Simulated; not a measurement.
# Rb2Cl2F2, a composed functional: a self-consistent calculation at fixed positions

Program: an electronic-structure code (development build), plane waves with its own PAW datasets. The cell is a known structure type with other elements put in, at an estimated volume. It was generated, and needn't be a real material.

## Input

Lengths are in Å, energies in eV and positions fractional. Keys for the starting density, mixing and convergence are left out.

```yaml
crystal:
  lattice:
    - [4.312414, 0.0, 0.0]
    - [0.0, 4.312414, 0.0]
    - [0.0, 0.0, 7.830437]
  atoms:
    - { symbol: Rb, position: [0.0, 0.5, 0.195] }
    - { symbol: Rb, position: [0.5, 0.0, 0.805] }
    - { symbol: Cl, position: [0.0, 0.5, 0.65] }
    - { symbol: Cl, position: [0.5, 0.0, 0.35] }
    - { symbol: F, position: [0.5, 0.5, 0.0] }
    - { symbol: F, position: [0.0, 0.0, 0.0] }
kpoints:
  mp_grid: { grid: [3, 3, 1], shift: [0, 0, 0] }
magnetization:
  spin_polarized: false
scf:
  occupations: { method: fermi_dirac }
hamiltonian:
  pseudopotentials: { kind: paw }
  xc:
    exchange: pbe
    correlation: pbe
    exx: { coeff: 0.142, omega: 0.204 }
basis:
  ecutwfc: 420
```

## Result

The hybrid ran on the mesh above. Its free energy and density were then corrected to a 4×4×3 mesh, by adding the change that a PBE run showed between the two meshes.

- Free energy: -10315.0582 eV per cell, -1719.1764 eV per atom (its zero depends on the PAW datasets)
- Valence electrons: 46
- k-points at the start of the run: 3
- Spin: not polarised

Electrons near each atom are the smooth valence density's integral over a sphere (radii in Å: Rb 1.40, Cl 1.28, F 0.96). The spheres may overlap, only waves up to 11 Å⁻¹ are summed, and the values aren't ionic charges.

| Atom | Electrons |
|---|---|
| Rb 1 | 7.51 |
| Rb 2 | 7.51 |
| Cl 3 | 5.98 |
| Cl 4 | 5.98 |
| F 5 | 6.59 |
| F 6 | 6.59 |

Long-wave Fourier components of the smooth valence density, as its integral over the cell times exp(-iG·r), in electrons:

| h k l | d, Å | Re | Im |
|---|---|---|---|
| 0 0 1 | 7.830 | 11.6 | 0.00 |
| 0 0 2 | 3.915 | 0.94 | 0.00 |
| 0 1 1 | 3.777 | 0.00 | 2.85 |
| 0 1 -1 | 3.777 | 0.00 | -2.85 |
| 1 0 1 | 3.777 | 0.00 | -2.85 |
| 1 0 -1 | 3.777 | 0.00 | 2.85 |
| 1 1 0 | 3.049 | -4.47 | 0.00 |
| 1 -1 0 | 3.049 | -4.47 | 0.00 |
| 0 1 2 | 2.899 | 0.00 | 11.3 |
| 0 1 -2 | 2.899 | 0.00 | -11.3 |
| 1 0 2 | 2.899 | 0.00 | -11.3 |
| 1 0 -2 | 2.899 | 0.00 | 11.3 |
| 1 1 1 | 2.841 | 11.8 | 0.00 |
| 1 1 -1 | 2.841 | 11.8 | 0.00 |

This state isn't known to be the ground state.
